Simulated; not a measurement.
# SnAs2S6K2, a composed functional: a self-consistent calculation at fixed positions

Program: an electronic-structure code (development build), plane waves with its own PAW datasets. The cell is a slab in vacuum. It was generated, and needn't be a real material.

## Input

Lengths are in Å, energies in eV and positions fractional. Keys for the starting density, mixing and convergence are left out.

```yaml
crystal:
  lattice:
    - [6.567227, 0.0, 0.0]
    - [2.792713, 8.940038, 0.0]
    - [0.0, 0.0, 11.660117]
  atoms:
    - { symbol: Sn, position: [0.263525, 0.385135, 0.357968] }
    - { symbol: As, position: [0.404723, 0.148869, 0.062798] }
    - { symbol: As, position: [0.858931, 0.215483, 0.260707] }
    - { symbol: S, position: [0.436518, 0.575707, 0.333321] }
    - { symbol: S, position: [0.236166, 0.390682, 0.139444] }
    - { symbol: S, position: [0.961899, 0.606493, 0.362321] }
    - { symbol: S, position: [0.797605, 0.808597, 0.028316] }
    - { symbol: S, position: [0.032585, 0.976141, 0.206329] }
    - { symbol: S, position: [0.645161, 0.130828, 0.358682] }
    - { symbol: K, position: [0.528602, 0.87434, 0.299395] }
    - { symbol: K, position: [0.687713, 0.492641, 0.080284] }
kpoints:
  mp_grid: { grid: [3, 2, 1], shift: [0.5, 0.0, 0.0] }
magnetization:
  spin_polarized: false
scf:
  occupations: { method: fermi_dirac }
  lower_state_search: "off"
hamiltonian:
  pseudopotentials: { kind: paw }
  xc: { exchange: { b88: 0.45, rpw86: 0.55 }, correlation: lyp }
basis:
  ecutwfc: 420
```

## Result

- Free energy: -24391.5906 eV per cell, -2217.4173 eV per atom (its zero depends on the PAW datasets)
- Energy extrapolated to zero smearing: -24391.4124 eV per cell
- Valence electrons: 98
- k-points at the start of the run: 4
- Spin: not polarised

Electrons near each atom are the smooth valence density's integral over a sphere (radii in Å: Sn 1.40, As 1.40, S 1.32, K 1.40). The spheres may overlap, only waves up to 11 Å⁻¹ are summed, and the values aren't ionic charges.

| Atom | Electrons |
|---|---|
| Sn 1 | 12.27 |
| As 2 | 13.56 |
| As 3 | 14.06 |
| S 4 | 5.16 |
| S 5 | 5.20 |
| S 6 | 5.09 |
| S 7 | 4.89 |
| S 8 | 5.07 |
| S 9 | 5.33 |
| K 10 | 7.84 |
| K 11 | 7.80 |

Long-wave Fourier components of the smooth valence density, as its integral over the cell times exp(-iG·r), in electrons:

| h k l | d, Å | Re | Im |
|---|---|---|---|
| 0 0 1 | 11.660 | 9.52 | -67.1 |
| 0 1 0 | 8.940 | -2.87 | -23.6 |
| 0 1 1 | 7.095 | -9.89 | -2.11 |
| 0 1 -1 | 7.095 | 26.4 | -6.04 |
| 1 0 0 | 6.269 | -9.71 | 1.27 |
| 1 1 0 | 6.050 | -11.9 | 9.96 |
| 0 0 2 | 5.830 | -12.9 | 6.60 |
| 1 0 1 | 5.521 | -4.91 | 6.42 |
| 1 0 -1 | 5.521 | -7.29 | 1.76 |
| 1 1 1 | 5.370 | -4.57 | -4.93 |
| 1 1 -1 | 5.370 | -11.5 | -4.63 |
| 0 1 2 | 4.883 | -6.79 | -2.05 |
| 0 1 -2 | 4.883 | 0.89 | 13.2 |
| 1 -1 0 | 4.536 | 4.61 | 6.47 |

This state isn't known to be the ground state.
